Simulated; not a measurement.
# O2Sb4Ba4Mn4, PBE: a self-consistent calculation at fixed positions

Program: an electronic-structure code (development build), plane waves with its own PAW datasets. The cell is a slab in vacuum. It was generated, and needn't be a real material.

## Input

Lengths are in Å, energies in eV and positions fractional. Keys for the starting density, mixing and convergence are left out.

```yaml
crystal:
  lattice:
    - [20.486276, 0.0, 0.0]
    - [-0.872732, -4.686763, 0.0]
    - [0.0, 0.0, 13.753686]
  atoms:
    - { symbol: O, position: [0.718077, 0.603365, 0.216227] }
    - { symbol: O, position: [0.219138, 0.907235, 0.152956] }
    - { symbol: Sb, position: [0.371362, 0.50176, 0.100906] }
    - { symbol: Sb, position: [0.880153, 0.75916, 0.055224] }
    - { symbol: Sb, position: [0.104144, 0.394012, 0.015241] }
    - { symbol: Sb, position: [0.579286, 0.056683, 0.26128] }
    - { symbol: Ba, position: [0.218729, 0.400497, 0.250068] }
    - { symbol: Ba, position: [0.739599, 0.184152, 0.121848] }
    - { symbol: Ba, position: [0.978065, 0.258055, 0.176451] }
    - { symbol: Ba, position: [0.495715, 0.081491, 0.037673] }
    - { symbol: Mn, position: [0.626996, 0.587633, 0.178022] }
    - { symbol: Mn, position: [0.132356, 0.828859, 0.140911] }
    - { symbol: Mn, position: [0.823484, 0.693047, 0.232776] }
    - { symbol: Mn, position: [0.326625, 0.946042, 0.1972] }
kpoints:
  mp_grid: { grid: [1, 4, 1], shift: [0.5, 0.5, 0.0] }
magnetization:
  spin_polarized: false
scf:
  occupations: { method: fermi_dirac }
  lower_state_search: "off"
hamiltonian:
  pseudopotentials: { kind: paw }
  xc: pbe
basis:
  ecutwfc: 420
```

## Result

- Free energy: -66455.7388 eV per cell, -4746.8385 eV per atom (its zero depends on the PAW datasets)
- Energy extrapolated to zero smearing: -66455.1336 eV per cell
- Valence electrons: 172
- k-points at the start of the run: 2
- Spin: not polarised

Electrons near each atom are the smooth valence density's integral over a sphere (radii in Å: O 0.95, Sb 1.40, Ba 1.40, Mn 1.40). The spheres may overlap, only waves up to 11 Å⁻¹ are summed, and the values aren't ionic charges.

| Atom | Electrons |
|---|---|
| O 1 | 5.55 |
| O 2 | 5.59 |
| Sb 3 | 13.02 |
| Sb 4 | 13.06 |
| Sb 5 | 12.97 |
| Sb 6 | 12.99 |
| Ba 7 | 7.37 |
| Ba 8 | 7.39 |
| Ba 9 | 7.34 |
| Ba 10 | 7.32 |
| Mn 11 | 14.26 |
| Mn 12 | 14.65 |
| Mn 13 | 14.06 |
| Mn 14 | 13.98 |

Long-wave Fourier components of the smooth valence density, as its integral over the cell times exp(-iG·r), in electrons:

| h k l | d, Å | Re | Im |
|---|---|---|---|
| 1 0 0 | 20.140 | -0.14 | -1.48 |
| 0 0 1 | 13.754 | 85.8 | -120 |
| 1 0 1 | 11.358 | 14.3 | -0.30 |
| 1 0 -1 | 11.358 | 5.40 | -17.4 |
| 2 0 0 | 10.070 | -17.5 | -8.80 |
| 2 0 1 | 8.125 | -7.17 | 24.0 |
| 2 0 -1 | 8.125 | 7.34 | -22.9 |
| 0 0 2 | 6.877 | -34.1 | -83.7 |
| 3 0 0 | 6.713 | -8.50 | 4.16 |
| 1 0 2 | 6.508 | 10.1 | -15.3 |
| 1 0 -2 | 6.508 | 24.9 | -10.1 |
| 3 0 1 | 6.033 | 5.53 | -16.7 |
| 3 0 -1 | 6.033 | -22.3 | -10.4 |
| 2 0 2 | 5.679 | 28.8 | 22.1 |

This state isn't known to be the ground state.
